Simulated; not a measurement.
# Hf4Si4Se4, r2SCAN: a self-consistent calculation at fixed positions

Program: an electronic-structure code (development build), plane waves with its own PAW datasets. The cell is a slab in vacuum. It was generated, and needn't be a real material.

## Input

Lengths are in Å, energies in eV and positions fractional. Keys for the starting density, mixing and convergence are left out.

```yaml
crystal:
  lattice:
    - [8.369789, 0.0, 0.0]
    - [0.000328, -3.666384, 0.0]
    - [0.0, 0.0, 22.53832374]
  atoms:
    - { symbol: Hf, position: [0.264462, 0.519667, 0.38026493] }
    - { symbol: Hf, position: [0.255422, 0.51629, 0.54066164] }
    - { symbol: Hf, position: [0.735833, 0.978544, 0.45745599] }
    - { symbol: Hf, position: [0.729301, 0.96152, 0.62177874] }
    - { symbol: Si, position: [0.999214, 0.004151, 0.37916328] }
    - { symbol: Si, position: [0.98642, 0.005437, 0.53841594] }
    - { symbol: Si, position: [0.996223, 0.489396, 0.45999353] }
    - { symbol: Si, position: [0.995675, 0.502581, 0.62286459] }
    - { symbol: Se, position: [0.616162, 0.508131, 0.37713541] }
    - { symbol: Se, position: [0.608374, 0.481739, 0.53989922] }
    - { symbol: Se, position: [0.377333, 0.009315, 0.4580488] }
    - { symbol: Se, position: [0.372075, 0.979611, 0.61748522] }
kpoints:
  mp_grid: { grid: [2, 5, 1], shift: [0.5, 0.0, 0.0] }
magnetization:
  spin_polarized: false
scf:
  occupations: { method: fermi_dirac, width: 0.0496 }
  lower_state_search: "off"
hamiltonian:
  pseudopotentials: { kind: paw }
  xc: r2scan
efield:
  axis: 3
  dipole_correction: true
basis:
  ecutwfc: 500
```

## Result

- Free energy: -87406.3938 eV per cell, -7283.8662 eV per atom (its zero depends on the PAW datasets)
- Energy extrapolated to zero smearing: -87406.3891 eV per cell
- Valence electrons: 184
- k-points at the start of the run: 5
- Spin: not polarised

Electrons near each atom are the smooth valence density's integral over a sphere (radii in Å: Hf 1.40, Si 1.40, Se 1.40). The spheres may overlap, only waves up to 11 Å⁻¹ are summed, and the values aren't ionic charges.

| Atom | Electrons |
|---|---|
| Hf 1 | 23.78 |
| Hf 2 | 23.90 |
| Hf 3 | 23.88 |
| Hf 4 | 23.73 |
| Si 5 | 3.18 |
| Si 6 | 3.47 |
| Si 7 | 3.51 |
| Si 8 | 3.12 |
| Se 9 | 15.06 |
| Se 10 | 15.20 |
| Se 11 | 15.24 |
| Se 12 | 15.10 |

Long-wave Fourier components of the smooth valence density, as the integral over the cell of the density times exp(-iG·r), in electrons:

| h k l | d, Å | Re | Im |
|---|---|---|---|
| 0 0 1 | 22.538 | -154 | -0.65 |
| 0 0 2 | 11.269 | 81.8 | 0.95 |
| 1 0 0 | 8.370 | -38.9 | -1.51 |
| 1 0 1 | 7.846 | 21.7 | 2.17 |
| 1 0 -1 | 7.846 | 43.8 | 1.36 |
| 0 0 3 | 7.513 | -5.72 | -0.79 |
| 1 0 2 | 6.719 | -5.00 | -2.44 |
| 1 0 -2 | 6.719 | -29.8 | -1.81 |
| 0 0 4 | 5.635 | -38.4 | 0.37 |
| 1 0 3 | 5.591 | -0.29 | 1.52 |
| 1 0 -3 | 5.591 | 1.16 | 2.02 |
| 1 0 4 | 4.674 | -8.72 | 0.37 |
| 1 0 -4 | 4.674 | 29.1 | -1.14 |
| 0 0 5 | 4.508 | 39.0 | 0.00 |

This state isn't known to be the ground state.
